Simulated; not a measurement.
# TlSc3B, r2SCAN: a self-consistent calculation at fixed positions

Program: an electronic-structure code (development build), plane waves with its own PAW datasets. The cell matches entry 1511325 of the Crystallography Open Database, at 1.046 times its volume per atom.

## Input

Lengths are in Å, energies in eV and positions fractional. Keys for the starting density, mixing and convergence are left out.

```yaml
crystal:
  lattice:
    - [4.588, 0.0, 0.0]
    - [0.0, 4.588, 0.0]
    - [0.0, 0.0, 4.588]
  atoms:
    - { symbol: Tl, position: [0.0, 0.0, 0.0] }
    - { symbol: Sc, position: [0.0, 0.5, 0.5] }
    - { symbol: Sc, position: [0.5, 0.0, 0.5] }
    - { symbol: Sc, position: [0.5, 0.5, 0.0] }
    - { symbol: B, position: [0.5, 0.5, 0.5] }
kpoints:
  mp_grid: { grid: [4, 4, 4], shift: [0.0, 0.0, 0.0] }
magnetization:
  spin_polarized: false
scf:
  occupations: { method: fermi_dirac }
  lower_state_search: "off"
hamiltonian:
  pseudopotentials: { kind: paw }
  xc: r2scan
basis:
  ecutwfc: 500
```

## Result

- Free energy: -18039.1070 eV per cell, -3607.8214 eV per atom (its zero depends on the PAW datasets)
- Energy extrapolated to zero smearing: -18039.0511 eV per cell
- Valence electrons: 49
- k-points at the start of the run: 10
- Spin: not polarised

Electrons near each atom are the smooth valence density's integral over a sphere (radii in Å: Tl 1.40, Sc 1.40, B 1.15). The spheres may overlap, only waves up to 11 Å⁻¹ are summed, and the values aren't ionic charges.

| Atom | Electrons |
|---|---|
| Tl 1 | 11.47 |
| Sc 2 | 9.61 |
| Sc 3 | 9.61 |
| Sc 4 | 9.61 |
| B 5 | 3.04 |

Long-wave Fourier components of the smooth valence density, as its integral over the cell times exp(-iG·r), in electrons:

| h k l | d, Å | Re | Im |
|---|---|---|---|
| 0 0 1 | 4.588 | -0.95 | 0.00 |
| 0 1 0 | 4.588 | -0.95 | 0.00 |
| 1 0 0 | 4.588 | -0.95 | 0.00 |
| 0 1 1 | 3.244 | 2.64 | 0.00 |
| 0 1 -1 | 3.244 | 2.64 | 0.00 |
| 1 0 1 | 3.244 | 2.64 | 0.00 |
| 1 0 -1 | 3.244 | 2.64 | 0.00 |
| 1 1 0 | 3.244 | 2.64 | 0.00 |
| 1 -1 0 | 3.244 | 2.64 | 0.00 |
| 1 1 1 | 2.649 | 21.6 | 0.00 |
| 1 1 -1 | 2.649 | 21.6 | 0.00 |
| 1 -1 1 | 2.649 | 21.6 | 0.00 |
| 1 -1 -1 | 2.649 | 21.6 | 0.00 |
| 0 0 2 | 2.294 | 20.0 | 0.00 |

This state isn't known to be the ground state.
